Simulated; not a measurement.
# Pt4Si4Tm2, PBE +U: a self-consistent calculation at fixed positions

Program: an electronic-structure code (development build), plane waves with its own PAW datasets. The cell matches entry 1538202 of the Crystallography Open Database, at 1.047 times its volume per atom.

## Input

Lengths are in Å, energies in eV and positions fractional. Keys for the starting density, mixing and convergence are left out.

```yaml
crystal:
  lattice:
    - [0.0, 0.0, 10.01184834]
    - [4.18332396, 0.0, 0.0]
    - [0.0, 4.18332396, 0.0]
  atoms:
    - { symbol: Pt, position: [0.25, 0.0, 0.5] }
    - { symbol: Pt, position: [0.75, 0.5, 0.0] }
    - { symbol: Pt, position: [0.25, 0.5, 0.0] }
    - { symbol: Pt, position: [0.75, 0.0, 0.5] }
    - { symbol: Si, position: [0.37, 0.0, 0.0] }
    - { symbol: Si, position: [0.87, 0.5, 0.5] }
    - { symbol: Si, position: [0.13, 0.5, 0.5] }
    - { symbol: Si, position: [0.63, 0.0, 0.0] }
    - { symbol: Tm, position: [0.0, 0.0, 0.0], spin: 2.0 }
    - { symbol: Tm, position: [0.5, 0.5, 0.5], spin: -2.0 }
kpoints:
  mp_grid: { grid: [2, 4, 4], shift: [0.5, 0.5, 0.5] }
magnetization:
  spin_polarized: true
scf:
  occupations: { method: gaussian, width: 0.011 }
hamiltonian:
  pseudopotentials: { kind: paw }
  xc: pbe
  hubbard:
    projectors: all-electron-ortho-atomic
    sites: [{ species: Tm, l: f, u_eff: 5.85 }]
basis:
  ecutwfc: 420
```

## Result

- Free energy: -78466.2247 eV per cell, -7846.6225 eV per atom (its zero depends on the PAW datasets)
- Energy extrapolated to zero smearing: -78466.2247 eV per cell
- Valence electrons: 134
- k-points at the start of the run: 16 (the crystal's symmetry wasn't imposed)
- Spin: collinear
- Total spin moment of the cell: about 0.0 μB

Electrons near each atom are the smooth valence density's integral over a sphere (radii in Å: Pt 1.40, Si 1.40, Tm 1.40). The spheres may overlap, only waves up to 11 Å⁻¹ are summed, and the values aren't ionic charges. The spin moments are the program's own, from other spheres that don't overlap.

| Atom | Electrons | Spin moment, μB |
|---|---|---|
| Pt 1 | 17.29 | 0.00 |
| Pt 2 | 17.29 | 0.00 |
| Pt 3 | 17.29 | 0.00 |
| Pt 4 | 17.29 | 0.00 |
| Si 5 | 3.81 | 0.00 |
| Si 6 | 3.81 | 0.00 |
| Si 7 | 3.81 | 0.00 |
| Si 8 | 3.81 | 0.00 |
| Tm 9 | 20.95 | 1.04 |
| Tm 10 | 20.95 | -1.04 |

Long-wave Fourier components of the smooth valence density, as its integral over the cell times exp(-iG·r), in electrons:

| h k l | d, Å | Re | Im |
|---|---|---|---|
| 2 0 0 | 5.006 | -20.8 | 0.00 |
| 1 0 1 | 3.860 | 30.8 | 0.00 |
| 1 0 -1 | 3.860 | 30.8 | 0.00 |
| 1 1 0 | 3.860 | 30.8 | 0.00 |
| 1 -1 0 | 3.860 | 30.8 | 0.00 |
| 0 1 1 | 2.958 | -7.39 | 0.00 |
| 0 1 -1 | 2.958 | -7.39 | 0.00 |
| 3 0 1 | 2.609 | 31.1 | 0.00 |
| 3 0 -1 | 2.609 | 31.1 | 0.00 |
| 3 1 0 | 2.609 | 31.1 | 0.00 |
| 3 -1 0 | 2.609 | 31.1 | 0.00 |
| 2 1 1 | 2.547 | 64.9 | 0.00 |
| 2 1 -1 | 2.547 | 64.9 | 0.00 |
| 2 -1 1 | 2.547 | 64.9 | 0.00 |

This state isn't known to be the ground state. An open f shell has many self-consistent states, and a run often ends in a higher one.
